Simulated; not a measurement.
# MnSnRu2, r2SCANh: a self-consistent calculation at fixed positions

Program: an electronic-structure code (development build), plane waves with its own PAW datasets. The cell is a known structure type with other elements put in, at an estimated volume. It was generated, and needn't be a real material.

## Input

Lengths are in Å, energies in eV and positions fractional. Keys for the starting density, mixing and convergence are left out.

```yaml
crystal:
  lattice:
    - [0.0, 3.162902, 3.162902]
    - [3.162902, 0.0, 3.162902]
    - [3.162902, 3.162902, 0.0]
  atoms:
    - { symbol: Mn, position: [0.0, 0.0, 0.0], spin: 4.5 }
    - { symbol: Sn, position: [0.5, 0.5, 0.5] }
    - { symbol: Ru, position: [0.25, 0.25, 0.25], spin: 2.0 }
    - { symbol: Ru, position: [0.75, 0.75, 0.75], spin: 2.0 }
kpoints:
  mp_grid: { grid: [3, 3, 3], shift: [0, 0, 0] }
magnetization:
  spin_polarized: true
scf:
  occupations: { method: fermi_dirac }
hamiltonian:
  pseudopotentials: { kind: paw }
  xc: r2scanh
basis:
  ecutwfc: 500
```

## Result

The hybrid ran on the mesh above. Its free energy and density were then corrected to a 5×5×5 mesh, by adding the change that an r2SCAN run showed between the two meshes.

- Free energy: -21722.7955 eV per cell, -5430.6989 eV per atom (its zero depends on the PAW datasets)
- Valence electrons: 61
- Spin: collinear
- Total spin moment of the cell: about 3.2 μB

Electrons near each atom are the smooth valence density's integral over a sphere (radii in Å: Mn 1.40, Sn 1.40, Ru 1.40). The spheres may overlap, only waves up to 11 Å⁻¹ are summed, and the values aren't ionic charges. The spin moments are the program's own, from other spheres that don't overlap.

| Atom | Electrons | Spin moment, μB |
|---|---|---|
| Mn 1 | 14.27 | 3.95 |
| Sn 2 | 12.52 | -0.01 |
| Ru 3 | 15.16 | -0.29 |
| Ru 4 | 15.16 | -0.29 |

Long-wave Fourier components of the smooth valence density, as its integral over the cell times exp(-iG·r), in electrons:

| h k l | d, Å | Re | Im |
|---|---|---|---|
| 0 0 1 | 3.652 | 2.02 | 0.00 |
| 0 1 0 | 3.652 | 2.02 | 0.00 |
| 1 0 0 | 3.652 | 2.02 | 0.00 |
| 1 1 1 | 3.652 | 2.02 | 0.00 |
| 0 1 1 | 3.163 | -1.06 | 0.00 |
| 1 0 1 | 3.163 | -1.12 | 0.00 |
| 1 1 0 | 3.163 | -1.12 | 0.00 |
| 0 1 -1 | 2.236 | 28.0 | 0.00 |
| 1 0 -1 | 2.236 | 28.0 | 0.00 |
| 1 1 2 | 2.236 | 28.0 | 0.00 |
| 1 -1 0 | 2.236 | 28.0 | 0.00 |
| 1 2 1 | 2.236 | 28.0 | 0.00 |
| 2 1 1 | 2.236 | 28.0 | 0.00 |
| 0 1 2 | 1.907 | 2.25 | 0.00 |

This state isn't known to be the ground state.
